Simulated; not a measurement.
# H6I4O6, r2SCAN: a self-consistent calculation at fixed positions

Program: an electronic-structure code (development build), plane waves with its own PAW datasets. The cell is a known structure type with other elements put in, then strained and with its atoms displaced. It was generated, and needn't be a real material.

## Input

Lengths are in Å, energies in eV and positions fractional. Keys for the starting density, mixing and convergence are left out.

```yaml
crystal:
  lattice:
    - [10.033514, -0.060076, 0.102086]
    - [-0.025319, 4.147692, 0.082394]
    - [0.076459, 0.146424, 7.678989]
  atoms:
    - { symbol: H, position: [0.114562, 0.249614, 0.040787] }
    - { symbol: H, position: [0.381283, 0.781138, 0.548277] }
    - { symbol: H, position: [0.883331, 0.237928, 0.039312] }
    - { symbol: H, position: [0.614487, 0.791407, 0.542405] }
    - { symbol: I, position: [0.242273, 0.235099, 0.200809] }
    - { symbol: I, position: [0.258778, 0.764946, 0.696778] }
    - { symbol: I, position: [0.75177, 0.218518, 0.180725] }
    - { symbol: I, position: [0.754931, 0.794127, 0.696229] }
    - { symbol: O, position: [0.002959, 0.730875, 0.213648] }
    - { symbol: O, position: [0.50012, 0.266059, 0.712554] }
    - { symbol: O, position: [0.994136, 0.306034, 0.478846] }
    - { symbol: O, position: [0.501819, 0.736557, 0.974325] }
    - { symbol: O, position: [0.004023, 0.262217, 0.916033] }
    - { symbol: O, position: [0.514285, 0.782487, 0.426364] }
    - { symbol: H, position: [0.004517, 0.319382, 0.258712] }
    - { symbol: H, position: [0.493739, 0.657016, 0.737261] }
kpoints:
  mp_grid: { grid: [2, 4, 3], shift: [0.5, 0.5, 0.5] }
magnetization:
  spin_polarized: false
scf:
  occupations: { method: cold, width: 0.0633 }
  lower_state_search: "off"
hamiltonian:
  pseudopotentials: { kind: paw }
  xc: r2scan
basis:
  ecutwfc: 500
```

## Result

- Free energy: -33583.5137 eV per cell, -2098.9696 eV per atom (its zero depends on the PAW datasets)
- Energy extrapolated to zero smearing: -33583.5129 eV per cell
- Valence electrons: 110
- k-points at the start of the run: 12
- Spin: not polarised

Electrons near each atom are the smooth valence density's integral over a sphere (radii in Å: H 0.66, I 1.40, O 0.95). The spheres may overlap, only waves up to 11 Å⁻¹ are summed, and the values aren't ionic charges.

| Atom | Electrons |
|---|---|
| H 1 | 0.58 |
| H 2 | 0.62 |
| H 3 | 0.62 |
| H 4 | 0.60 |
| I 5 | 14.91 |
| I 6 | 14.98 |
| I 7 | 14.94 |
| I 8 | 14.86 |
| O 9 | 5.18 |
| O 10 | 5.19 |
| O 11 | 5.16 |
| O 12 | 5.14 |
| O 13 | 5.32 |
| O 14 | 5.35 |
| H 15 | 0.39 |
| H 16 | 0.39 |

Long-wave Fourier components of the smooth valence density, as its integral over the cell times exp(-iG·r), in electrons:

| h k l | d, Å | Re | Im |
|---|---|---|---|
| 1 0 0 | 10.031 | 0.59 | 0.53 |
| 0 0 1 | 7.673 | 0.68 | 0.98 |
| 1 0 1 | 6.156 | 3.74 | -9.63 |
| 1 0 -1 | 6.035 | 4.53 | 11.5 |
| 2 0 0 | 5.016 | -20.1 | 0.19 |
| 2 0 1 | 4.238 | -4.56 | -0.74 |
| 2 0 -1 | 4.160 | 2.41 | -1.02 |
| 0 1 0 | 4.145 | 5.24 | -0.16 |
| 1 -1 0 | 3.848 | -2.65 | 17.1 |
| 0 0 2 | 3.837 | -28.8 | -25.5 |
| 1 1 0 | 3.814 | -2.83 | -10.1 |
| 0 1 1 | 3.708 | -32.3 | -14.9 |
| 1 0 2 | 3.608 | 1.01 | 2.70 |
| 0 1 -1 | 3.589 | 31.0 | -15.6 |

This state isn't known to be the ground state.
